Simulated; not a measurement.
# LuPt3, a composed functional: a self-consistent calculation at fixed positions

Program: an electronic-structure code (development build), plane waves with its own PAW datasets. The cell is a known structure type with other elements put in, at an estimated volume. It was generated, and needn't be a real material.

## Input

Lengths are in Å, energies in eV and positions fractional. Keys for the starting density, mixing and convergence are left out.

```yaml
crystal:
  lattice:
    - [4.082667, 0.0, 0.0]
    - [0.0, 4.082667, 0.0]
    - [0.0, 0.0, 4.082667]
  atoms:
    - { symbol: Lu, position: [0.0, 0.0, 0.0] }
    - { symbol: Pt, position: [0.0, 0.5, 0.5] }
    - { symbol: Pt, position: [0.5, 0.0, 0.5] }
    - { symbol: Pt, position: [0.5, 0.5, 0.0] }
kpoints:
  mp_grid: { grid: [5, 5, 5], shift: [0.5, 0.5, 0.5] }
magnetization:
  spin_polarized: false
scf:
  occupations: { method: fermi_dirac }
  lower_state_search: "off"
hamiltonian:
  pseudopotentials: { kind: paw }
  xc: { exchange: { slater: 0.31, rpbe: 0.69 }, correlation: pbesol }
basis:
  ecutwfc: 420
```

## Result

- Free energy: -51959.7447 eV per cell, -12989.9362 eV per atom (its zero depends on the PAW datasets)
- Energy extrapolated to zero smearing: -51959.6974 eV per cell
- Valence electrons: 79
- k-points at the start of the run: 10
- Spin: not polarised

Electrons near each atom are the smooth valence density's integral over a sphere (radii in Å: Lu 1.40, Pt 1.40). The spheres may overlap, only waves up to 11 Å⁻¹ are summed, and the values aren't ionic charges.

| Atom | Electrons |
|---|---|
| Lu 1 | 23.14 |
| Pt 2 | 17.00 |
| Pt 3 | 17.00 |
| Pt 4 | 17.00 |

Long-wave Fourier components of the smooth valence density, as its integral over the cell times exp(-iG·r), in electrons:

| h k l | d, Å | Re | Im |
|---|---|---|---|
| 0 0 1 | 4.083 | 6.41 | 0.00 |
| 0 1 0 | 4.083 | 6.41 | 0.00 |
| 1 0 0 | 4.083 | 6.41 | 0.00 |
| 0 1 1 | 2.887 | 6.35 | 0.00 |
| 0 1 -1 | 2.887 | 6.35 | 0.00 |
| 1 0 1 | 2.887 | 6.35 | 0.00 |
| 1 0 -1 | 2.887 | 6.35 | 0.00 |
| 1 1 0 | 2.887 | 6.35 | 0.00 |
| 1 -1 0 | 2.887 | 6.35 | 0.00 |
| 1 1 1 | 2.357 | 39.2 | 0.00 |
| 1 1 -1 | 2.357 | 39.2 | 0.00 |
| 1 -1 1 | 2.357 | 39.2 | 0.00 |
| 1 -1 -1 | 2.357 | 39.2 | 0.00 |
| 0 0 2 | 2.041 | 32.5 | 0.00 |

This state isn't known to be the ground state.
